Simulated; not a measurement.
# Re2Ge2Nd, a composed functional: a self-consistent calculation at fixed positions

Program: an electronic-structure code (development build), plane waves with its own PAW datasets. The cell is a known structure type with other elements put in, at an estimated volume. It was generated, and needn't be a real material.

## Input

Lengths are in Å, energies in eV and positions fractional. Keys for the starting density, mixing and convergence are left out.

```yaml
crystal:
  lattice:
    - [0.0, 4.236753, 0.0]
    - [4.236753, 0.0, 0.0]
    - [2.118376, 2.118376, -4.926318]
  atoms:
    - { symbol: Re, position: [0.75, 0.25, 0.5] }
    - { symbol: Re, position: [0.25, 0.75, 0.5] }
    - { symbol: Ge, position: [0.38, 0.38, 0.24] }
    - { symbol: Ge, position: [0.62, 0.62, 0.76] }
    - { symbol: Nd, position: [0.0, 0.0, 0.0] }
kpoints:
  mp_grid: { grid: [5, 5, 4], shift: [0.5, 0.5, 0.0] }
magnetization:
  spin_polarized: false
scf:
  occupations: { method: gaussian, width: 0.0227 }
  lower_state_search: "off"
hamiltonian:
  pseudopotentials: { kind: paw }
  xc: { exchange: { slater: 0.57, b88: 0.43 }, correlation: lda }
basis:
  ecutwfc: 420
```

## Result

- Free energy: -37349.7598 eV per cell, -7469.9520 eV per atom (its zero depends on the PAW datasets)
- Energy extrapolated to zero smearing: -37349.7568 eV per cell
- Valence electrons: 72
- k-points at the start of the run: 33
- Spin: not polarised

Electrons near each atom are the smooth valence density's integral over a sphere (radii in Å: Re 1.40, Ge 1.40, Nd 1.40). The spheres may overlap, only waves up to 11 Å⁻¹ are summed, and the values aren't ionic charges.

| Atom | Electrons |
|---|---|
| Re 1 | 13.87 |
| Re 2 | 13.87 |
| Ge 3 | 13.73 |
| Ge 4 | 13.73 |
| Nd 5 | 11.58 |

Long-wave Fourier components of the smooth valence density, as its integral over the cell times exp(-iG·r), in electrons:

| h k l | d, Å | Re | Im |
|---|---|---|---|
| 0 0 1 | 4.926 | -12.1 | 0.00 |
| 0 1 0 | 3.892 | -7.43 | 0.00 |
| 1 0 0 | 3.892 | -7.43 | 0.00 |
| 0 1 1 | 3.892 | -7.43 | 0.00 |
| 1 0 1 | 3.892 | -7.43 | 0.00 |
| 1 -1 0 | 2.996 | 9.45 | 0.00 |
| 1 1 1 | 2.996 | 9.45 | 0.00 |
| 0 1 2 | 2.596 | 16.6 | 0.00 |
| 0 1 -1 | 2.596 | 16.6 | 0.00 |
| 1 0 2 | 2.596 | 16.6 | 0.00 |
| 1 0 -1 | 2.596 | 16.6 | 0.00 |
| 1 -1 1 | 2.560 | 19.9 | 0.00 |
| 1 -1 -1 | 2.560 | 19.9 | 0.00 |
| 1 1 0 | 2.560 | 19.9 | 0.00 |

This state isn't known to be the ground state.
